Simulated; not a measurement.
# Au4Ir6, a composed functional: a self-consistent calculation at fixed positions

Program: an electronic-structure code (development build), plane waves with its own PAW datasets. The cell is a known structure type with other elements put in, at an estimated volume. It was generated, and needn't be a real material.

## Input

Lengths are in Å, energies in eV and positions fractional. Keys for the starting density, mixing and convergence are left out.

```yaml
crystal:
  lattice:
    - [7.104913, 0.0, 0.0]
    - [0.0, 7.104913, 0.0]
    - [0.0, 0.0, 3.444459]
  atoms:
    - { symbol: Au, position: [0.63399, 0.13399, 0.0] }
    - { symbol: Au, position: [0.86601, 0.63399, 0.0] }
    - { symbol: Au, position: [0.36601, 0.86601, 0.0] }
    - { symbol: Au, position: [0.13399, 0.36601, 0.0] }
    - { symbol: Ir, position: [0.0, 0.0, 0.0] }
    - { symbol: Ir, position: [0.5, 0.5, 0.0] }
    - { symbol: Ir, position: [0.16226, 0.66226, 0.5] }
    - { symbol: Ir, position: [0.33774, 0.16226, 0.5] }
    - { symbol: Ir, position: [0.83774, 0.33774, 0.5] }
    - { symbol: Ir, position: [0.66226, 0.83774, 0.5] }
kpoints:
  mp_grid: { grid: [2, 2, 3], shift: [0, 0, 0] }
magnetization:
  spin_polarized: false
scf:
  occupations: { method: fermi_dirac }
hamiltonian:
  pseudopotentials: { kind: paw }
  xc:
    exchange: pbe
    correlation: pbe
    exx: { coeff: 0.444, omega: 0.325 }
basis:
  ecutwfc: 420
```

## Result

The hybrid ran on the mesh above. Its free energy and density were then corrected to a 3×3×5 mesh, by adding the change that a PBE run showed between the two meshes.

- Free energy: -124235.1051 eV per cell, -12423.5105 eV per atom (its zero depends on the PAW datasets)
- Valence electrons: 178
- k-points at the start of the run: 6
- Spin: not polarised

Electrons near each atom are the smooth valence density's integral over a sphere (radii in Å: Au 1.40, Ir 1.40). The spheres may overlap, only waves up to 11 Å⁻¹ are summed, and the values aren't ionic charges.

| Atom | Electrons |
|---|---|
| Au 1 | 18.13 |
| Au 2 | 18.13 |
| Au 3 | 18.13 |
| Au 4 | 18.13 |
| Ir 5 | 15.57 |
| Ir 6 | 15.57 |
| Ir 7 | 15.78 |
| Ir 8 | 15.78 |
| Ir 9 | 15.78 |
| Ir 10 | 15.78 |

Long-wave Fourier components of the smooth valence density, as its integral over the cell times exp(-iG·r), in electrons:

| h k l | d, Å | Re | Im |
|---|---|---|---|
| 1 1 0 | 5.024 | -15.4 | 0.00 |
| 1 -1 0 | 5.024 | -15.4 | 0.00 |
| 0 2 0 | 3.553 | -3.77 | 0.00 |
| 2 0 0 | 3.553 | -3.77 | 0.00 |
| 0 0 1 | 3.445 | 29.4 | 0.00 |
| 1 2 0 | 3.177 | 4.55 | 0.00 |
| 1 -2 0 | 3.177 | -4.55 | 0.00 |
| 2 1 0 | 3.177 | -4.55 | 0.00 |
| 2 -1 0 | 3.177 | 4.55 | 0.00 |
| 1 1 1 | 2.841 | 9.22 | 0.00 |
| 1 1 -1 | 2.841 | 9.22 | 0.00 |
| 1 -1 1 | 2.841 | 9.22 | 0.00 |
| 1 -1 -1 | 2.841 | 9.22 | 0.00 |
| 2 2 0 | 2.512 | 23.2 | 0.00 |

This state isn't known to be the ground state.
